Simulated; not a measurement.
# Ca4Te4, PBE: a self-consistent calculation at fixed positions

Program: an electronic-structure code (development build), plane waves with its own PAW datasets. The cell is strained, with displaced atoms. It was generated, and needn't be a real material.

## Input

Lengths are in Å, energies in eV and positions fractional. Keys for the starting density, mixing and convergence are left out.

```yaml
crystal:
  lattice:
    - [-3.212294, 3.226792, 6.496114]
    - [3.209343, -3.07897, 6.420728]
    - [3.251148, 3.193212, 0.036218]
  atoms:
    - { symbol: Ca, position: [0.001528, 0.997788, 0.002406] }
    - { symbol: Ca, position: [0.995625, 0.503145, 0.514933] }
    - { symbol: Ca, position: [0.498234, 0.00107, 0.475402] }
    - { symbol: Ca, position: [0.497248, 0.499912, 0.985776] }
    - { symbol: Te, position: [0.254976, 0.250417, 0.016465] }
    - { symbol: Te, position: [0.243161, 0.748291, 0.490124] }
    - { symbol: Te, position: [0.75981, 0.248801, 0.509713] }
    - { symbol: Te, position: [0.747051, 0.753575, 0.011997] }
kpoints:
  mp_grid: { grid: [3, 3, 4], shift: [0.0, 0.0, 0.5] }
magnetization:
  spin_polarized: false
scf:
  occupations: { method: fermi_dirac }
  lower_state_search: "off"
hamiltonian:
  pseudopotentials: { kind: paw }
  xc: pbe
basis:
  ecutwfc: 420
```

## Result

- Free energy: -35200.4202 eV per cell, -4400.0525 eV per atom (its zero depends on the PAW datasets)
- Energy extrapolated to zero smearing: -35200.4202 eV per cell
- Valence electrons: 104
- k-points at the start of the run: 18
- Spin: not polarised

Electrons near each atom are the smooth valence density's integral over a sphere (radii in Å: Ca 1.40, Te 1.40). The spheres may overlap, only waves up to 11 Å⁻¹ are summed, and the values aren't ionic charges.

| Atom | Electrons |
|---|---|
| Ca 1 | 8.38 |
| Ca 2 | 8.37 |
| Ca 3 | 8.38 |
| Ca 4 | 8.36 |
| Te 5 | 14.23 |
| Te 6 | 14.23 |
| Te 7 | 14.23 |
| Te 8 | 14.23 |

Long-wave Fourier components of the smooth valence density, as the integral over the cell of the density times exp(-iG·r), in electrons:

| h k l | d, Å | Re | Im |
|---|---|---|---|
| 1 0 0 | 7.441 | 0.80 | -0.10 |
| 0 1 0 | 7.325 | 0.24 | 0.22 |
| 1 1 0 | 6.457 | -0.04 | 0.62 |
| 0 0 1 | 4.556 | 0.03 | -2.16 |
| 1 -1 0 | 4.499 | 0.03 | 0.09 |
| 0 1 1 | 3.911 | 1.44 | -2.35 |
| 2 1 0 | 3.909 | 3.40 | -0.45 |
| 1 0 -1 | 3.896 | -0.03 | -1.28 |
| 1 0 1 | 3.875 | -3.55 | 0.78 |
| 1 2 0 | 3.858 | -1.15 | -0.08 |
| 0 1 -1 | 3.828 | -0.72 | 2.38 |
| 1 1 1 | 3.751 | -18.6 | 3.56 |
| 2 0 0 | 3.721 | -18.5 | 1.32 |
| 1 1 -1 | 3.695 | -18.5 | -2.22 |

This state isn't known to be the ground state.
